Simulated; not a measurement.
# Bi2O9SbNb2, r2SCAN: a self-consistent calculation at fixed positions

Program: an electronic-structure code (development build), plane waves with its own PAW datasets. The cell is a slab in vacuum. It was generated, and needn't be a real material.

## Input

Lengths are in Å, energies in eV and positions fractional. Keys for the starting density, mixing and convergence are left out.

```yaml
crystal:
  lattice:
    - [12.553101, 0.0, 0.0]
    - [1.184896, 5.183865, 0.0]
    - [0.0, 0.0, 11.961252]
  atoms:
    - { symbol: Bi, position: [0.406076, 0.417934, 0.159048] }
    - { symbol: Bi, position: [0.584953, 0.807037, 0.162064] }
    - { symbol: O, position: [0.509926, 0.121109, 0.073678] }
    - { symbol: O, position: [0.002179, 0.115473, 0.169991] }
    - { symbol: Sb, position: [0.004017, 0.551219, 0.172601] }
    - { symbol: O, position: [0.170009, 0.33873, 0.081976] }
    - { symbol: O, position: [0.820548, 0.973071, 0.068571] }
    - { symbol: Nb, position: [0.818496, 0.227656, 0.163054] }
    - { symbol: Nb, position: [0.161522, 0.032897, 0.159995] }
    - { symbol: O, position: [0.644017, 0.286883, 0.171399] }
    - { symbol: O, position: [0.34776, 0.993951, 0.154694] }
    - { symbol: O, position: [0.8193, 0.458964, 0.058108] }
    - { symbol: O, position: [0.184698, 0.781461, 0.055545] }
    - { symbol: O, position: [0.492083, 0.613713, 0.053637] }
kpoints:
  mp_grid: { grid: [2, 4, 1], shift: [0.5, 0.0, 0.0] }
magnetization:
  spin_polarized: false
scf:
  occupations: { method: fermi_dirac }
  lower_state_search: "off"
hamiltonian:
  pseudopotentials: { kind: paw }
  xc: r2scan
basis:
  ecutwfc: 500
```

## Result

- Free energy: -45553.7733 eV per cell, -3253.8410 eV per atom (its zero depends on the PAW datasets)
- Energy extrapolated to zero smearing: -45553.6478 eV per cell
- Valence electrons: 125
- k-points at the start of the run: 4
- Spin: not polarised

Electrons near each atom are the smooth valence density's integral over a sphere (radii in Å: Bi 1.40, O 0.95, Sb 1.40, Nb 1.40). The spheres may overlap, only waves up to 11 Å⁻¹ are summed, and the values aren't ionic charges.

| Atom | Electrons |
|---|---|
| Bi 1 | 12.71 |
| Bi 2 | 12.71 |
| O 3 | 5.66 |
| O 4 | 5.70 |
| Sb 5 | 12.78 |
| O 6 | 5.57 |
| O 7 | 5.66 |
| Nb 8 | 12.30 |
| Nb 9 | 11.95 |
| O 10 | 5.52 |
| O 11 | 5.47 |
| O 12 | 5.66 |
| O 13 | 5.61 |
| O 14 | 5.60 |

Long-wave Fourier components of the smooth valence density, as its integral over the cell times exp(-iG·r), in electrons:

| h k l | d, Å | Re | Im |
|---|---|---|---|
| 1 0 0 | 12.238 | -1.00 | -0.40 |
| 0 0 1 | 11.961 | 76.8 | -86.5 |
| 1 0 1 | 8.554 | -2.57 | -1.35 |
| 1 0 -1 | 8.554 | -2.03 | 0.15 |
| 2 0 0 | 6.119 | 11.3 | -2.19 |
| 0 0 2 | 5.981 | -12.0 | -90.7 |
| 2 0 1 | 5.447 | 1.29 | -11.3 |
| 2 0 -1 | 5.447 | 6.11 | 10.6 |
| 1 0 2 | 5.373 | -4.75 | 0.84 |
| 1 0 -2 | 5.373 | -2.34 | -1.67 |
| 1 1 0 | 5.208 | 4.87 | -8.99 |
| 0 1 0 | 5.184 | 0.20 | -11.8 |
| 1 1 1 | 4.775 | -3.61 | -6.69 |
| 1 1 -1 | 4.775 | 11.1 | -2.28 |

This state isn't known to be the ground state.
